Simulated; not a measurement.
# MgCPt3, PBE: a self-consistent calculation at fixed positions

Program: an electronic-structure code (development build), plane waves with its own PAW datasets. The cell is a known structure type with other elements put in, then strained and with its atoms displaced. It was generated, and needn't be a real material.

## Input

Lengths are in Å, energies in eV and positions fractional. Keys for the starting density, mixing and convergence are left out.

```yaml
crystal:
  lattice:
    - [3.931017, -0.040762, 0.018898]
    - [-0.040762, 3.919371, -0.000939]
    - [0.018898, -0.000939, 4.07494]
  atoms:
    - { symbol: Mg, position: [0.032704, 0.994525, 0.006696] }
    - { symbol: C, position: [0.485529, 0.510026, 0.472383] }
    - { symbol: Pt, position: [0.956061, 0.572622, 0.51326] }
    - { symbol: Pt, position: [0.463028, 0.919167, 0.498873] }
    - { symbol: Pt, position: [0.494688, 0.523878, 0.006419] }
kpoints:
  mp_grid: { grid: [5, 5, 5], shift: [0.5, 0.0, 0.5] }
magnetization:
  spin_polarized: false
scf:
  occupations: { method: fermi_dirac }
  lower_state_search: "off"
hamiltonian:
  pseudopotentials: { kind: paw }
  xc: pbe
basis:
  ecutwfc: 420
```

## Result

- Free energy: -39738.0350 eV per cell, -7947.6070 eV per atom (its zero depends on the PAW datasets)
- Energy extrapolated to zero smearing: -39737.9969 eV per cell
- Valence electrons: 68
- k-points at the start of the run: 63
- Spin: not polarised

Electrons near each atom are the smooth valence density's integral over a sphere (radii in Å: Mg 1.40, C 1.06, Pt 1.40). The spheres may overlap, only waves up to 11 Å⁻¹ are summed, and the values aren't ionic charges.

| Atom | Electrons |
|---|---|
| Mg 1 | 9.39 |
| C 2 | 5.26 |
| Pt 3 | 17.90 |
| Pt 4 | 18.32 |
| Pt 5 | 17.63 |

Long-wave Fourier components of the smooth valence density, as its integral over the cell times exp(-iG·r), in electrons:

| h k l | d, Å | Re | Im |
|---|---|---|---|
| 0 0 1 | 4.075 | -8.25 | -0.37 |
| 1 0 0 | 3.930 | -8.40 | -1.77 |
| 0 1 0 | 3.919 | -8.31 | 14.8 |
| 1 0 1 | 2.842 | -1.70 | -0.59 |
| 0 1 -1 | 2.825 | -0.69 | -7.56 |
| 0 1 1 | 2.824 | -1.18 | -8.16 |
| 1 0 -1 | 2.816 | -0.93 | -3.46 |
| 1 -1 0 | 2.804 | 1.42 | -3.56 |
| 1 1 0 | 2.747 | 1.53 | -7.21 |
| 1 -1 1 | 2.318 | 26.5 | 1.52 |
| 1 -1 -1 | 2.303 | 25.3 | 4.12 |
| 1 1 1 | 2.284 | 25.6 | 0.51 |
| 1 1 -1 | 2.271 | 25.9 | 3.44 |
| 0 0 2 | 2.037 | 26.6 | -1.57 |

This state isn't known to be the ground state.
